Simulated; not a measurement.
# GdOsGa3, HSE06: a self-consistent calculation at fixed positions

Program: an electronic-structure code (development build), plane waves with its own PAW datasets. The cell is a known structure type with other elements put in, at an estimated volume. It was generated, and needn't be a real material.

## Input

Lengths are in Å, energies in eV and positions fractional. Keys for the starting density, mixing and convergence are left out.

```yaml
crystal:
  lattice:
    - [0.0, 4.099558, 0.0]
    - [4.099558, 0.0, 0.0]
    - [2.049779, 2.049779, -5.241492]
  atoms:
    - { symbol: Gd, position: [0.11609, 0.11609, 0.76782], spin: 7.0 }
    - { symbol: Os, position: [0.5141, 0.5141, 0.9718], spin: 2.0 }
    - { symbol: Ga, position: [0.86627, 0.36627, 0.26746] }
    - { symbol: Ga, position: [0.36627, 0.86627, 0.26746] }
    - { symbol: Ga, position: [0.7359, 0.7359, 0.5282] }
kpoints:
  mp_grid: { grid: [5, 5, 4], shift: [0, 0, 0] }
magnetization:
  spin_polarized: true
scf:
  occupations: { method: methfessel_paxton, width: 0.2334 }
hamiltonian:
  pseudopotentials: { kind: paw }
  xc: hse06
basis:
  ecutwfc: 420
```

## Result

- Free energy: -32072.2020 eV per cell, -6414.4404 eV per atom (its zero depends on the PAW datasets)
- Energy extrapolated to zero smearing: -32072.2020 eV per cell
- Valence electrons: 73
- k-points at the start of the run: 33
- Spin: collinear
- Total spin moment of the cell: about 7.4 μB

Electrons near each atom are the smooth valence density's integral over a sphere (radii in Å: Gd 1.40, Os 1.40, Ga 1.40). The spheres may overlap, only waves up to 11 Å⁻¹ are summed, and the values aren't ionic charges. The spin moments are the program's own, from other spheres that don't overlap.

| Atom | Electrons | Spin moment, μB |
|---|---|---|
| Gd 1 | 15.69 | 7.08 |
| Os 2 | 15.11 | 0.17 |
| Ga 3 | 12.33 | 0.00 |
| Ga 4 | 12.33 | 0.00 |
| Ga 5 | 12.69 | -0.01 |

Long-wave Fourier components of the smooth valence density, as its integral over the cell times exp(-iG·r), in electrons:

| h k l | d, Å | Re | Im |
|---|---|---|---|
| 0 0 1 | 5.242 | 1.07 | -3.66 |
| 0 1 0 | 3.818 | -2.93 | 2.96 |
| 0 1 1 | 3.818 | -2.93 | -2.96 |
| 1 0 0 | 3.818 | -2.93 | 2.96 |
| 1 0 1 | 3.818 | -2.93 | -2.96 |
| 1 1 1 | 2.899 | 9.84 | 0.00 |
| 1 -1 0 | 2.899 | 9.84 | 0.00 |
| 0 1 2 | 2.659 | -10.8 | 13.7 |
| 0 1 -1 | 2.659 | -10.8 | -13.7 |
| 1 0 2 | 2.659 | -10.8 | 13.7 |
| 1 0 -1 | 2.659 | -10.8 | -13.7 |
| 0 0 2 | 2.621 | -10.1 | 5.53 |
| 1 1 0 | 2.537 | 1.98 | -27.8 |
| 1 1 2 | 2.537 | 1.98 | 27.8 |

This state isn't known to be the ground state.
